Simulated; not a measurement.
# Sn2Ho2Ag2, PBE: a self-consistent calculation at fixed positions

Program: an electronic-structure code (development build), plane waves with its own PAW datasets. The cell is a known structure type with other elements put in, at an estimated volume. It was generated, and needn't be a real material.

## Input

Lengths are in Å, energies in eV and positions fractional. Keys for the starting density, mixing and convergence are left out.

```yaml
crystal:
  lattice:
    - [4.613287, 0.0, 0.0]
    - [-2.306643, 3.995226, 0.0]
    - [0.0, 0.0, 7.198121]
  atoms:
    - { symbol: Sn, position: [0.3333, 0.6667, 0.279] }
    - { symbol: Sn, position: [0.6666, 0.3333, 0.779] }
    - { symbol: Ho, position: [0.0, 0.0, 0.0] }
    - { symbol: Ho, position: [0.0, 0.0, 0.5] }
    - { symbol: Ag, position: [0.3333, 0.6667, 0.685] }
    - { symbol: Ag, position: [0.6666, 0.3333, 0.185] }
kpoints:
  mp_grid: { grid: [5, 5, 3], shift: [0.0, 0.0, 0.0] }
magnetization:
  spin_polarized: false
scf:
  occupations: { method: gaussian, width: 0.0203 }
  lower_state_search: "off"
hamiltonian:
  pseudopotentials: { kind: paw }
  xc: pbe
basis:
  ecutwfc: 420
```

## Result

- Free energy: -49865.4335 eV per cell, -8310.9056 eV per atom (its zero depends on the PAW datasets)
- Energy extrapolated to zero smearing: -49865.4240 eV per cell
- Valence electrons: 108
- k-points at the start of the run: 24
- Spin: not polarised

Electrons near each atom are the smooth valence density's integral over a sphere (radii in Å: Sn 1.40, Ho 1.40, Ag 1.40). The spheres may overlap, only waves up to 11 Å⁻¹ are summed, and the values aren't ionic charges.

| Atom | Electrons |
|---|---|
| Sn 1 | 12.46 |
| Sn 2 | 12.46 |
| Ho 3 | 19.00 |
| Ho 4 | 19.00 |
| Ag 5 | 18.26 |
| Ag 6 | 18.26 |

Long-wave Fourier components of the smooth valence density, as its integral over the cell times exp(-iG·r), in electrons:

| h k l | d, Å | Re | Im |
|---|---|---|---|
| 0 1 0 | 3.995 | 6.93 | 0.00 |
| 1 0 0 | 3.995 | 6.92 | -0.01 |
| 1 -1 0 | 3.995 | 6.92 | -0.01 |
| 0 0 2 | 3.599 | -6.63 | -13.9 |
| 0 1 1 | 3.493 | -6.43 | -12.5 |
| 0 1 -1 | 3.493 | 6.43 | -12.5 |
| 1 0 1 | 3.493 | 6.42 | 12.5 |
| 1 0 -1 | 3.493 | -6.43 | 12.5 |
| 1 -1 1 | 3.493 | -6.42 | -12.5 |
| 1 -1 -1 | 3.493 | 6.43 | -12.5 |
| 0 1 2 | 2.674 | 39.7 | 5.74 |
| 0 1 -2 | 2.674 | 39.7 | -5.74 |
| 1 0 2 | 2.674 | 39.7 | 5.75 |
| 1 0 -2 | 2.674 | 39.7 | -5.74 |

This state isn't known to be the ground state.
